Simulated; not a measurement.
# Rb2As2Ga2, a composed functional: a self-consistent calculation at fixed positions

Program: an electronic-structure code (development build), plane waves with its own PAW datasets. The cell is a known structure type with other elements put in, at an estimated volume. It was generated, and needn't be a real material.

## Input

Lengths are in Å, energies in eV and positions fractional. Keys for the starting density, mixing and convergence are left out.

```yaml
crystal:
  lattice:
    - [4.11824, 0.0, 0.0]
    - [-2.05912, 3.566505, 0.0]
    - [0.0, 0.0, 12.892081]
  atoms:
    - { symbol: Rb, position: [0.3333, 0.6667, 0.0] }
    - { symbol: Rb, position: [0.6666, 0.3333, 0.5] }
    - { symbol: As, position: [0.3333, 0.6667, 0.6709] }
    - { symbol: As, position: [0.6666, 0.3333, 0.1709] }
    - { symbol: Ga, position: [0.0, 0.0, 0.2742] }
    - { symbol: Ga, position: [0.0, 0.0, 0.7742] }
kpoints:
  mp_grid: { grid: [5, 5, 2], shift: [0.0, 0.0, 0.0] }
magnetization:
  spin_polarized: false
scf:
  occupations: { method: cold, width: 0.1777 }
  lower_state_search: "off"
hamiltonian:
  pseudopotentials: { kind: paw }
  xc: { exchange: { rpbe: 0.51, slater: 0.49 }, correlation: pbe }
basis:
  ecutwfc: 420
```

## Result

- Free energy: -23470.2430 eV per cell, -3911.7072 eV per atom (its zero depends on the PAW datasets)
- Energy extrapolated to zero smearing: -23470.2522 eV per cell
- Valence electrons: 74
- k-points at the start of the run: 18
- Spin: not polarised

Electrons near each atom are the smooth valence density's integral over a sphere (radii in Å: Rb 1.40, As 1.40, Ga 1.40). The spheres may overlap, only waves up to 11 Å⁻¹ are summed, and the values aren't ionic charges.

| Atom | Electrons |
|---|---|
| Rb 1 | 7.50 |
| Rb 2 | 7.50 |
| As 3 | 13.88 |
| As 4 | 13.88 |
| Ga 5 | 11.73 |
| Ga 6 | 11.73 |

Long-wave Fourier components of the smooth valence density, as its integral over the cell times exp(-iG·r), in electrons:

| h k l | d, Å | Re | Im |
|---|---|---|---|
| 0 0 2 | 6.446 | -22.9 | -15.9 |
| 0 1 0 | 3.567 | 3.54 | 0.00 |
| 1 0 0 | 3.567 | 3.53 | -0.01 |
| 1 -1 0 | 3.567 | 3.53 | -0.01 |
| 0 1 1 | 3.437 | -16.6 | -0.56 |
| 0 1 -1 | 3.437 | 16.6 | -0.56 |
| 1 0 1 | 3.437 | 16.6 | 0.57 |
| 1 0 -1 | 3.437 | -16.6 | 0.56 |
| 1 -1 1 | 3.437 | -16.6 | -0.57 |
| 1 -1 -1 | 3.437 | 16.6 | -0.56 |
| 0 0 4 | 3.223 | 15.7 | 8.34 |
| 0 1 2 | 3.121 | -16.3 | 14.2 |
| 0 1 -2 | 3.121 | -16.3 | -14.2 |
| 1 0 2 | 3.121 | -16.3 | 14.2 |

This state isn't known to be the ground state.
